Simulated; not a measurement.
# Ba2Ti2O6, r2SCAN: a self-consistent calculation at fixed positions

Program: an electronic-structure code (development build), plane waves with its own PAW datasets. The cell matches entry 9014668 of the Crystallography Open Database, at 1.007 times its volume per atom.

## Input

Lengths are in Å, energies in eV and positions fractional. Keys for the starting density, mixing and convergence are left out.

```yaml
crystal:
  lattice:
    - [4.00806371, 0.0, 0.0]
    - [0.0, 8.01612742, 0.0]
    - [0.0, 0.0, 4.03151792]
  atoms:
    - { symbol: Ba, position: [0.0, 0.0, 0.0] }
    - { symbol: Ba, position: [0.0, 0.5, 0.0] }
    - { symbol: Ti, position: [0.5, 0.25, 0.5021] }
    - { symbol: Ti, position: [0.5, 0.75, 0.5021] }
    - { symbol: O, position: [0.5, 0.25, 0.9847] }
    - { symbol: O, position: [0.5, 0.75, 0.9847] }
    - { symbol: O, position: [0.5, 0.0, 0.513] }
    - { symbol: O, position: [0.5, 0.5, 0.513] }
    - { symbol: O, position: [0.0, 0.25, 0.513] }
    - { symbol: O, position: [0.0, 0.75, 0.513] }
kpoints:
  mp_grid: { grid: [5, 3, 5], shift: [0.5, 0.5, 0.0] }
magnetization:
  spin_polarized: false
scf:
  occupations: { method: fermi_dirac }
hamiltonian:
  pseudopotentials: { kind: paw }
  xc: r2scan
basis:
  ecutwfc: 500
```

## Result

- Free energy: -20367.4672 eV per cell, -2036.7467 eV per atom (its zero depends on the PAW datasets)
- Energy extrapolated to zero smearing: -20367.4672 eV per cell
- Valence electrons: 80
- k-points at the start of the run: 18
- Spin: not polarised

Electrons near each atom are the smooth valence density's integral over a sphere (radii in Å: Ba 1.40, Ti 1.40, O 0.95). The spheres may overlap, only waves up to 11 Å⁻¹ are summed, and the values aren't ionic charges.

| Atom | Electrons |
|---|---|
| Ba 1 | 7.44 |
| Ba 2 | 7.44 |
| Ti 3 | 11.59 |
| Ti 4 | 11.59 |
| O 5 | 5.73 |
| O 6 | 5.73 |
| O 7 | 5.74 |
| O 8 | 5.74 |
| O 9 | 5.74 |
| O 10 | 5.74 |

Long-wave Fourier components of the smooth valence density, as its integral over the cell times exp(-iG·r), in electrons:

| h k l | d, Å | Re | Im |
|---|---|---|---|
| 0 0 1 | 4.032 | -17.0 | 2.97 |
| 0 2 0 | 4.008 | -17.0 | 0.00 |
| 1 0 0 | 4.008 | -17.0 | 0.00 |
| 0 2 1 | 2.842 | 11.1 | -1.05 |
| 0 2 -1 | 2.842 | 11.1 | 1.05 |
| 1 0 1 | 2.842 | 11.1 | -1.05 |
| 1 0 -1 | 2.842 | 11.1 | 1.05 |
| 1 2 0 | 2.834 | 11.0 | 0.00 |
| 1 -2 0 | 2.834 | 11.0 | 0.00 |
| 1 2 1 | 2.318 | 14.2 | -0.32 |
| 1 2 -1 | 2.318 | 14.2 | 0.32 |
| 1 -2 1 | 2.318 | 14.2 | -0.32 |
| 1 -2 -1 | 2.318 | 14.2 | 0.32 |
| 0 0 2 | 2.016 | 29.8 | -1.06 |

This state isn't known to be the ground state.
